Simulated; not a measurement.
# GeSi2Al2, RPBE: a self-consistent calculation at fixed positions

Program: an electronic-structure code (development build), plane waves with its own PAW datasets. The cell is a known structure type with other elements put in, at an estimated volume. It was generated, and needn't be a real material.

## Input

Lengths are in Å, energies in eV and positions fractional. Keys for the starting density, mixing and convergence are left out.

```yaml
crystal:
  lattice:
    - [1.938103, 3.356892, 0.0]
    - [-1.938103, 3.356892, 0.0]
    - [0.0, 0.0, 6.729822]
  atoms:
    - { symbol: Ge, position: [0.0, 0.0, 0.0] }
    - { symbol: Si, position: [0.33333, 0.33334, 0.2617] }
    - { symbol: Si, position: [0.66667, 0.66666, 0.7383] }
    - { symbol: Al, position: [0.33333, 0.33334, 0.6298] }
    - { symbol: Al, position: [0.66667, 0.66666, 0.3702] }
kpoints:
  mp_grid: { grid: [5, 5, 3], shift: [0.0, 0.0, 0.5] }
magnetization:
  spin_polarized: false
scf:
  occupations: { method: methfessel_paxton, width: 0.0478 }
  lower_state_search: "off"
hamiltonian:
  pseudopotentials: { kind: paw }
  xc: rpbe
basis:
  ecutwfc: 420
```

## Result

- Free energy: -6657.5404 eV per cell, -1331.5081 eV per atom (its zero depends on the PAW datasets)
- Energy extrapolated to zero smearing: -6657.5403 eV per cell
- Valence electrons: 28
- k-points at the start of the run: 12
- Spin: not polarised

Electrons near each atom are the smooth valence density's integral over a sphere (radii in Å: Ge 1.40, Si 1.40, Al 1.40). The spheres may overlap, only waves up to 11 Å⁻¹ are summed, and the values aren't ionic charges.

| Atom | Electrons |
|---|---|
| Ge 1 | 12.63 |
| Si 2 | 3.65 |
| Si 3 | 3.65 |
| Al 4 | 2.48 |
| Al 5 | 2.48 |

Long-wave Fourier components of the smooth valence density, as its integral over the cell times exp(-iG·r), in electrons:

| h k l | d, Å | Re | Im |
|---|---|---|---|
| 0 0 1 | 6.730 | 9.30 | 0.00 |
| 0 0 2 | 3.365 | 7.15 | 0.00 |
| 1 0 0 | 3.357 | 7.93 | 0.00 |
| 0 1 0 | 3.357 | 7.93 | 0.00 |
| 1 1 0 | 3.357 | 7.93 | 0.00 |
| 1 0 1 | 3.004 | 8.80 | 0.00 |
| 1 0 -1 | 3.004 | 11.4 | 0.00 |
| 0 1 1 | 3.004 | 8.80 | 0.00 |
| 0 1 -1 | 3.004 | 11.4 | 0.00 |
| 1 1 1 | 3.004 | 11.4 | 0.00 |
| 1 1 -1 | 3.004 | 8.80 | 0.00 |
| 0 1 2 | 2.377 | 8.76 | 0.00 |
| 0 1 -2 | 2.377 | 8.56 | 0.00 |
| 1 0 2 | 2.377 | 8.76 | 0.00 |

This state isn't known to be the ground state.
